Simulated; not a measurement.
# ZrBr2, a composed functional: a self-consistent calculation at fixed positions

Program: an electronic-structure code (development build), plane waves with its own PAW datasets. The cell is a known structure type with other elements put in, at an estimated volume. It was generated, and needn't be a real material.

## Input

Lengths are in Å, energies in eV and positions fractional. Keys for the starting density, mixing and convergence are left out.

```yaml
crystal:
  lattice:
    - [3.928294, 0.0, 0.0]
    - [-1.964147, 3.402006, 0.0]
    - [0.0, 0.0, 6.365482]
  atoms:
    - { symbol: Zr, position: [0.0, 0.0, 0.0] }
    - { symbol: Br, position: [0.33333, 0.66667, 0.25] }
    - { symbol: Br, position: [0.66667, 0.33333, 0.75] }
kpoints:
  mp_grid: { grid: [5, 5, 3], shift: [0.0, 0.0, 0.5] }
magnetization:
  spin_polarized: false
scf:
  occupations: { method: fermi_dirac, width: 0.0166 }
  lower_state_search: "off"
hamiltonian:
  pseudopotentials: { kind: paw }
  xc: { exchange: { pbe: 0.79, b88: 0.21 }, correlation: pbe }
basis:
  ecutwfc: 420
```

## Result

- Free energy: -9761.1356 eV per cell, -3253.7119 eV per atom (its zero depends on the PAW datasets)
- Energy extrapolated to zero smearing: -9761.1336 eV per cell
- Valence electrons: 26
- k-points at the start of the run: 12
- Spin: not polarised

Electrons near each atom are the smooth valence density's integral over a sphere (radii in Å: Zr 1.40, Br 1.40). The spheres may overlap, only waves up to 11 Å⁻¹ are summed, and the values aren't ionic charges.

| Atom | Electrons |
|---|---|
| Zr 1 | 9.99 |
| Br 2 | 6.15 |
| Br 3 | 6.15 |

Long-wave Fourier components of the smooth valence density, as the integral over the cell of the density times exp(-iG·r), in electrons:

| h k l | d, Å | Re | Im |
|---|---|---|---|
| 0 0 1 | 6.365 | 9.92 | 0.00 |
| 1 0 0 | 3.402 | 3.26 | 0.00 |
| 0 1 0 | 3.402 | 3.26 | 0.00 |
| 1 -1 0 | 3.402 | 3.26 | 0.00 |
| 1 0 1 | 3.000 | 0.98 | 0.00 |
| 1 0 -1 | 3.000 | 10.8 | 0.00 |
| 0 1 1 | 3.000 | 10.8 | 0.00 |
| 0 1 -1 | 3.000 | 0.98 | 0.00 |
| 1 -1 1 | 3.000 | 10.8 | 0.00 |
| 1 -1 -1 | 3.000 | 0.98 | 0.00 |
| 0 1 2 | 2.324 | 5.68 | 0.00 |
| 0 1 -2 | 2.324 | 5.64 | 0.00 |
| 1 0 2 | 2.324 | 5.64 | 0.00 |
| 1 0 -2 | 2.324 | 5.68 | 0.00 |

This state isn't known to be the ground state.
